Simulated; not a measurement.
# Mn2As2Li2N, PBE: a self-consistent calculation at fixed positions

Program: an electronic-structure code (development build), plane waves with its own PAW datasets. The cell is a crystal's, with a point defect. It was generated, and needn't be a real material.

## Input

Lengths are in Å, energies in eV and positions fractional. Keys for the starting density, mixing and convergence are left out.

```yaml
crystal:
  lattice:
    - [4.456416, 0.018796, -0.017394]
    - [0.018796, 4.457042, -0.010217]
    - [-0.025212, -0.014809, 6.407919]
  atoms:
    - { symbol: Mn, position: [0.99781, 0.00296, 0.001945] }
    - { symbol: Mn, position: [0.505718, 0.517664, 0.003904] }
    - { symbol: As, position: [0.015256, 0.484918, 0.770598] }
    - { symbol: As, position: [0.507695, 0.996562, 0.248267] }
    - { symbol: Li, position: [0.00755, 0.001771, 0.506421] }
    - { symbol: Li, position: [0.482285, 0.5021, 0.506985] }
    - { symbol: "N", position: [0.835217, 0.403656, 0.253179] }
kpoints:
  mp_grid: { grid: [4, 4, 3], shift: [0.0, 0.5, 0.0] }
magnetization:
  spin_polarized: false
scf:
  occupations: { method: fermi_dirac }
  lower_state_search: "off"
hamiltonian:
  pseudopotentials: { kind: paw }
  xc: pbe
basis:
  ecutwfc: 420
```

## Result

- Free energy: -18300.0096 eV per cell, -2614.2871 eV per atom (its zero depends on the PAW datasets)
- Energy extrapolated to zero smearing: -18299.8249 eV per cell
- Valence electrons: 71
- k-points at the start of the run: 24
- Spin: not polarised

Electrons near each atom are the smooth valence density's integral over a sphere (radii in Å: Mn 1.40, As 1.40, Li 1.40, N 1.02). The spheres may overlap, only waves up to 11 Å⁻¹ are summed, and the values aren't ionic charges.

| Atom | Electrons |
|---|---|
| Mn 1 | 14.06 |
| Mn 2 | 14.15 |
| As 3 | 14.01 |
| As 4 | 13.95 |
| Li 5 | 2.55 |
| Li 6 | 2.61 |
| N 7 | 4.41 |

Long-wave Fourier components of the smooth valence density, as its integral over the cell times exp(-iG·r), in electrons:

| h k l | d, Å | Re | Im |
|---|---|---|---|
| 0 0 1 | 6.408 | 24.1 | -4.99 |
| 0 1 0 | 4.457 | -3.41 | -2.15 |
| 1 0 0 | 4.456 | 2.21 | 3.30 |
| 1 0 -1 | 3.672 | -3.67 | -19.9 |
| 0 1 -1 | 3.667 | -0.31 | 20.1 |
| 0 1 1 | 3.651 | -1.97 | -18.0 |
| 1 0 1 | 3.645 | 6.17 | 21.1 |
| 0 0 2 | 3.204 | 1.14 | 1.56 |
| 1 1 0 | 3.165 | 4.36 | -4.85 |
| 1 -1 0 | 3.138 | 1.34 | 2.57 |
| 1 1 -1 | 2.847 | 18.1 | -1.16 |
| 1 1 1 | 2.828 | 11.9 | -1.83 |
| 1 -1 -1 | 2.821 | 17.6 | -1.60 |
| 1 -1 1 | 2.816 | 12.7 | 3.99 |

This state isn't known to be the ground state.
